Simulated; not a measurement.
# Hf4CuSi4, PBE0: a self-consistent calculation at fixed positions

Program: an electronic-structure code (development build), plane waves with its own PAW datasets. The cell is strained, with displaced atoms. It was generated, and needn't be a real material.

## Input

Lengths are in Å, energies in eV and positions fractional. Keys for the starting density, mixing and convergence are left out.

```yaml
crystal:
  lattice:
    - [0.025675, 3.812628, -0.040746]
    - [4.898437, -1.873125, 0.07081]
    - [-1.997126, 1.981709, -7.997433]
  atoms:
    - { symbol: Hf, position: [0.151991, 0.873506, 0.630048] }
    - { symbol: Hf, position: [0.843807, 0.144824, 0.353826] }
    - { symbol: Hf, position: [0.805294, 0.357327, 0.858852] }
    - { symbol: Hf, position: [0.167884, 0.649961, 0.17191] }
    - { symbol: Cu, position: [0.047492, 0.98095, 0.016111] }
    - { symbol: Si, position: [0.364384, 0.354796, 0.574704] }
    - { symbol: Si, position: [0.666106, 0.654311, 0.404465] }
    - { symbol: Si, position: [0.471294, 0.757418, 0.859695] }
    - { symbol: Si, position: [0.537878, 0.181459, 0.166631] }
kpoints:
  mp_grid: { grid: [3, 2, 1], shift: [0, 0, 0] }
magnetization:
  spin_polarized: false
scf:
  occupations: { method: fermi_dirac }
hamiltonian:
  pseudopotentials: { kind: paw }
  xc: pbe0
basis:
  ecutwfc: 420
```

## Result

The hybrid ran on the mesh above. Its free energy and density were then corrected to a 5×4×3 mesh, by adding the change that a PBE run showed between the two meshes.

- Free energy: -72050.7923 eV per cell, -8005.6436 eV per atom (its zero depends on the PAW datasets)
- Valence electrons: 139
- k-points at the start of the run: 4
- Spin: not polarised

Electrons near each atom are the smooth valence density's integral over a sphere (radii in Å: Hf 1.40, Cu 1.40, Si 1.40). The spheres may overlap, only waves up to 11 Å⁻¹ are summed, and the values aren't ionic charges.

| Atom | Electrons |
|---|---|
| Hf 1 | 24.03 |
| Hf 2 | 24.41 |
| Hf 3 | 23.92 |
| Hf 4 | 24.18 |
| Cu 5 | 19.12 |
| Si 6 | 3.75 |
| Si 7 | 3.95 |
| Si 8 | 3.71 |
| Si 9 | 4.05 |

Long-wave Fourier components of the smooth valence density, as its integral over the cell times exp(-iG·r), in electrons:

| h k l | d, Å | Re | Im |
|---|---|---|---|
| 0 0 1 | 7.955 | 11.6 | -6.76 |
| 0 1 0 | 4.750 | 17.4 | 1.29 |
| 0 1 -1 | 4.629 | -15.4 | 1.04 |
| 0 0 2 | 3.977 | -5.65 | -0.43 |
| 0 1 1 | 3.686 | -9.84 | -1.06 |
| 1 0 0 | 3.531 | 47.6 | -2.64 |
| 0 1 -2 | 3.522 | -32.3 | 7.54 |
| 1 -1 1 | 3.518 | 28.1 | -2.69 |
| 1 0 1 | 3.420 | 6.16 | -5.20 |
| 1 -1 0 | 3.352 | -29.7 | -10.7 |
| 1 -1 2 | 3.098 | 0.12 | -15.2 |
| 1 0 -1 | 3.064 | 12.0 | 4.50 |
| 1 0 2 | 2.859 | -52.0 | -7.01 |
| 1 -1 -1 | 2.787 | -29.4 | -9.69 |

This state isn't known to be the ground state.
